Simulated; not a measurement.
# Tl2Lu, PBEsol: a self-consistent calculation at fixed positions

Program: an electronic-structure code (development build), plane waves with its own PAW datasets. The cell is a known structure type with other elements put in, at an estimated volume. It was generated, and needn't be a real material.

## Input

Lengths are in Å, energies in eV and positions fractional. Keys for the starting density, mixing and convergence are left out.

```yaml
crystal:
  lattice:
    - [4.297044, 0.0, 0.0]
    - [-2.148522, 3.72135, 0.0]
    - [0.0, 0.0, 4.908845]
  atoms:
    - { symbol: Tl, position: [0.3333, 0.6667, 0.5] }
    - { symbol: Tl, position: [0.6666, 0.3333, 0.5] }
    - { symbol: Lu, position: [0.0, 0.0, 0.0] }
kpoints:
  mp_grid: { grid: [5, 5, 4], shift: [0.0, 0.0, 0.0] }
magnetization:
  spin_polarized: false
scf:
  occupations: { method: methfessel_paxton, width: 0.0621 }
  lower_state_search: "off"
hamiltonian:
  pseudopotentials: { kind: paw }
  xc: pbesol
basis:
  ecutwfc: 420
```

## Result

- Free energy: -37200.7124 eV per cell, -12400.2375 eV per atom (its zero depends on the PAW datasets)
- Energy extrapolated to zero smearing: -37200.7124 eV per cell
- Valence electrons: 51
- k-points at the start of the run: 27
- Spin: not polarised

Electrons near each atom are the smooth valence density's integral over a sphere (radii in Å: Tl 1.40, Lu 1.40). The spheres may overlap, only waves up to 11 Å⁻¹ are summed, and the values aren't ionic charges.

| Atom | Electrons |
|---|---|
| Tl 1 | 11.81 |
| Tl 2 | 11.81 |
| Lu 3 | 22.67 |

Long-wave Fourier components of the smooth valence density, as its integral over the cell times exp(-iG·r), in electrons:

| h k l | d, Å | Re | Im |
|---|---|---|---|
| 0 0 1 | 4.909 | 1.06 | 0.00 |
| 0 1 0 | 3.721 | 10.6 | 0.00 |
| 1 0 0 | 3.721 | 10.5 | 0.00 |
| 1 -1 0 | 3.721 | 10.5 | 0.00 |
| 0 1 1 | 2.966 | 23.8 | 0.00 |
| 0 1 -1 | 2.966 | 23.8 | 0.00 |
| 1 0 1 | 2.966 | 23.8 | 0.00 |
| 1 0 -1 | 2.966 | 23.8 | 0.00 |
| 1 -1 1 | 2.966 | 23.8 | 0.00 |
| 1 -1 -1 | 2.966 | 23.8 | 0.00 |
| 0 0 2 | 2.454 | 25.7 | 0.00 |
| 1 1 0 | 2.148 | 22.0 | 0.00 |
| 1 -2 0 | 2.148 | 22.0 | 0.00 |
| 2 -1 0 | 2.148 | 22.0 | 0.01 |

This state isn't known to be the ground state.
